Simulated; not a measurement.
# Y2, r2SCAN: a self-consistent calculation at fixed positions

Program: an electronic-structure code (development build), plane waves with its own PAW datasets. The system is an isolated atom, molecule or cluster in a periodic box.

## Input

Lengths are in Å, energies in eV and positions fractional. Keys for the starting density, mixing and convergence are left out.

```yaml
crystal:
  lattice:
    - [15.301292, 0.0, 0.0]
    - [0.0, 11.849212, 0.0]
    - [0.0, 0.0, 11.626396]
  atoms:
    - { symbol: "Y", position: [0.501855, 0.062915, 0.542391] }
    - { symbol: "Y", position: [0.194229, 0.973797, 0.640809] }
kpoints:
  mp_grid: { grid: [1, 1, 1], shift: [0.0, 0.0, 0.0] }
magnetization:
  spin_polarized: false
scf:
  occupations: { method: fermi_dirac }
  lower_state_search: "off"
hamiltonian:
  pseudopotentials: { kind: paw }
  xc: r2scan
basis:
  ecutwfc: 500
```

## Result

- Free energy: -7710.5445 eV per cell, -3855.2722 eV per atom (its zero depends on the PAW datasets)
- Energy extrapolated to zero smearing: -7710.3608 eV per cell
- Valence electrons: 22
- k-points at the start of the run: 1
- Spin: not polarised

Electrons near each atom are the smooth valence density's integral over a sphere (radii in Å: Y 1.40). The spheres may overlap, only waves up to 11 Å⁻¹ are summed, and the values aren't ionic charges.

| Atom | Electrons |
|---|---|
| Y 1 | 8.63 |
| Y 2 | 8.63 |

Long-wave Fourier components of the smooth valence density, as its integral over the cell times exp(-iG·r), in electrons:

| h k l | d, Å | Re | Im |
|---|---|---|---|
| 1 0 0 | 15.301 | -6.94 | -9.80 |
| 0 1 0 | 11.849 | 19.5 | -2.26 |
| 0 0 1 | 11.626 | -16.3 | 10.6 |
| 1 1 0 | 9.368 | -4.23 | -4.72 |
| 1 -1 0 | 9.368 | -7.31 | -13.4 |
| 1 0 1 | 9.257 | 14.4 | 5.75 |
| 1 0 -1 | 9.257 | 0.23 | 5.77 |
| 0 1 1 | 8.299 | -14.7 | 12.2 |
| 0 1 -1 | 8.299 | -14.2 | -7.06 |
| 2 0 0 | 7.651 | 2.17 | -6.15 |
| 1 1 1 | 7.295 | 10.6 | 2.86 |
| 1 1 -1 | 7.295 | 0.06 | 0.39 |
| 1 -1 1 | 7.295 | 15.1 | 8.12 |
| 1 -1 -1 | 7.295 | -0.75 | 10.0 |

This state isn't known to be the ground state.
